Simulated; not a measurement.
# OsI2, PBE: a self-consistent calculation at fixed positions

Program: an electronic-structure code (development build), plane waves with its own PAW datasets. The cell is a known structure type with other elements put in, then strained and with its atoms displaced. It was generated, and needn't be a real material.

## Input

Lengths are in Å, energies in eV and positions fractional. Keys for the starting density, mixing and convergence are left out.

```yaml
crystal:
  lattice:
    - [1.961882, 3.405349, 0.021765]
    - [-2.096885, 3.483293, 0.01509]
    - [0.011152, 0.035551, 7.053742]
  atoms:
    - { symbol: Os, position: [0.04371, 0.9935, 0.023424] }
    - { symbol: I, position: [0.352257, 0.31087, 0.269122] }
    - { symbol: I, position: [0.651815, 0.614699, 0.746473] }
kpoints:
  mp_grid: { grid: [5, 5, 3], shift: [0.0, 0.0, 0.5] }
magnetization:
  spin_polarized: false
scf:
  occupations: { method: fermi_dirac, width: 0.0943 }
  lower_state_search: "off"
hamiltonian:
  pseudopotentials: { kind: paw }
  xc: pbe
basis:
  ecutwfc: 420
```

## Result

- Free energy: -26407.4813 eV per cell, -8802.4938 eV per atom (its zero depends on the PAW datasets)
- Energy extrapolated to zero smearing: -26407.4514 eV per cell
- Valence electrons: 50
- k-points at the start of the run: 38
- Spin: not polarised

Electrons near each atom are the smooth valence density's integral over a sphere (radii in Å: Os 1.40, I 1.40). The spheres may overlap, only waves up to 11 Å⁻¹ are summed, and the values aren't ionic charges.

| Atom | Electrons |
|---|---|
| Os 1 | 14.40 |
| I 2 | 15.00 |
| I 3 | 15.01 |

Long-wave Fourier components of the smooth valence density, as the integral over the cell of the density times exp(-iG·r), in electrons:

| h k l | d, Å | Re | Im |
|---|---|---|---|
| 0 0 1 | 7.053 | 12.0 | -1.95 |
| 0 1 0 | 3.556 | -2.38 | -2.64 |
| 0 0 2 | 3.527 | -12.4 | -0.93 |
| 1 1 0 | 3.442 | 3.00 | -3.96 |
| 1 0 0 | 3.437 | -3.34 | -2.61 |
| 0 1 1 | 3.178 | -6.52 | -4.10 |
| 0 1 -1 | 3.172 | 26.6 | 6.83 |
| 1 1 1 | 3.106 | 28.4 | -0.14 |
| 1 0 1 | 3.100 | -7.28 | -2.93 |
| 1 1 -1 | 3.081 | -9.03 | -5.92 |
| 1 0 -1 | 3.080 | 26.6 | -0.52 |
| 0 1 2 | 2.507 | 18.7 | -0.31 |
| 0 1 -2 | 2.501 | 14.1 | 4.86 |
| 1 1 2 | 2.476 | 9.17 | -3.33 |

This state isn't known to be the ground state.
